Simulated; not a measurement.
# Y2O4Mn2, PBE with spin-orbit coupling: a self-consistent calculation at fixed positions

Program: an electronic-structure code (development build), plane waves with its own PAW datasets. The cell is a known structure type with other elements put in, at an estimated volume. It was generated, and needn't be a real material.

## Input

Lengths are in Å, energies in eV and positions fractional. Keys for the starting density, mixing and convergence are left out.

```yaml
crystal:
  lattice:
    - [1.793001, 3.105565, 0.0]
    - [-1.793001, 3.105565, 0.0]
    - [0.0, 0.0, 11.555427]
  atoms:
    - { symbol: "Y", position: [0.0, 0.0, 0.0] }
    - { symbol: "Y", position: [0.0, 0.0, 0.5] }
    - { symbol: O, position: [0.3333, 0.3334, 0.0905] }
    - { symbol: O, position: [0.6666, 0.6667, 0.5905] }
    - { symbol: O, position: [0.3333, 0.3334, 0.4095] }
    - { symbol: O, position: [0.6667, 0.6667, 0.9095] }
    - { symbol: Mn, position: [0.3333, 0.3334, 0.25], spin: 4.5, spin_axis: [0.0, 0.0, 1.0] }
    - { symbol: Mn, position: [0.6666, 0.6667, 0.75], spin: -4.5, spin_axis: [0.0, 0.0, 1.0] }
kpoints:
  mp_grid: { grid: [6, 6, 2], shift: [0.0, 0.0, 0.0] }
magnetization:
  noncollinear: true
  spin_orbit: true
scf:
  occupations: { method: fermi_dirac }
hamiltonian:
  pseudopotentials: { kind: paw_fr }
  xc: pbe
basis:
  ecutwfc: 420
```

## Result

- Free energy: -17776.0724 eV per cell, -2222.0091 eV per atom (its zero depends on the PAW datasets)
- Energy extrapolated to zero smearing: -17776.0582 eV per cell
- Valence electrons: 76
- k-points at the start of the run: 72
- Spin: spinor wavefunctions
- Total spin moment of the cell: about (0.0, 0.0, 0.0) μB

Electrons near each atom are the smooth valence density's integral over a sphere (radii in Å: Y 1.40, O 0.95, Mn 1.40). The spheres may overlap, only waves up to 11 Å⁻¹ are summed, and the values aren't ionic charges. The spin moments are the program's own, under a smooth weight round each atom that overlaps its neighbours', so an atom can show some of a neighbour's spin and they needn't add up to the total.

| Atom | Electrons | Spin moment (x, y, z), μB |
|---|---|---|
| Y 1 | 8.95 | 0.00, 0.00, 0.00 |
| Y 2 | 8.95 | 0.00, 0.00, 0.00 |
| O 3 | 5.76 | 0.00, 0.00, 0.28 |
| O 4 | 5.76 | 0.00, 0.00, -0.28 |
| O 5 | 5.76 | 0.00, 0.00, 0.28 |
| O 6 | 5.76 | 0.00, 0.00, -0.28 |
| Mn 7 | 14.70 | 0.00, -0.01, 3.52 |
| Mn 8 | 14.70 | 0.00, 0.01, -3.52 |

Long-wave Fourier components of the smooth valence density, as its integral over the cell times exp(-iG·r), in electrons:

| h k l | d, Å | Re | Im |
|---|---|---|---|
| 0 0 2 | 5.778 | -0.10 | 0.00 |
| 0 1 0 | 3.106 | -8.81 | 0.01 |
| 1 0 0 | 3.106 | -8.81 | 0.00 |
| 1 1 0 | 3.106 | -8.81 | 0.00 |
| 0 1 1 | 2.999 | -26.3 | 0.01 |
| 0 1 -1 | 2.999 | 26.3 | -0.01 |
| 1 0 1 | 2.999 | -26.3 | -0.01 |
| 1 0 -1 | 2.999 | 26.3 | 0.01 |
| 1 1 1 | 2.999 | 26.3 | 0.00 |
| 1 1 -1 | 2.999 | -26.3 | 0.00 |
| 0 0 4 | 2.889 | 19.1 | 0.00 |
| 0 1 2 | 2.736 | 15.5 | 0.00 |
| 0 1 -2 | 2.736 | 15.5 | 0.00 |
| 1 0 2 | 2.736 | 15.5 | 0.00 |

This state isn't known to be the ground state.
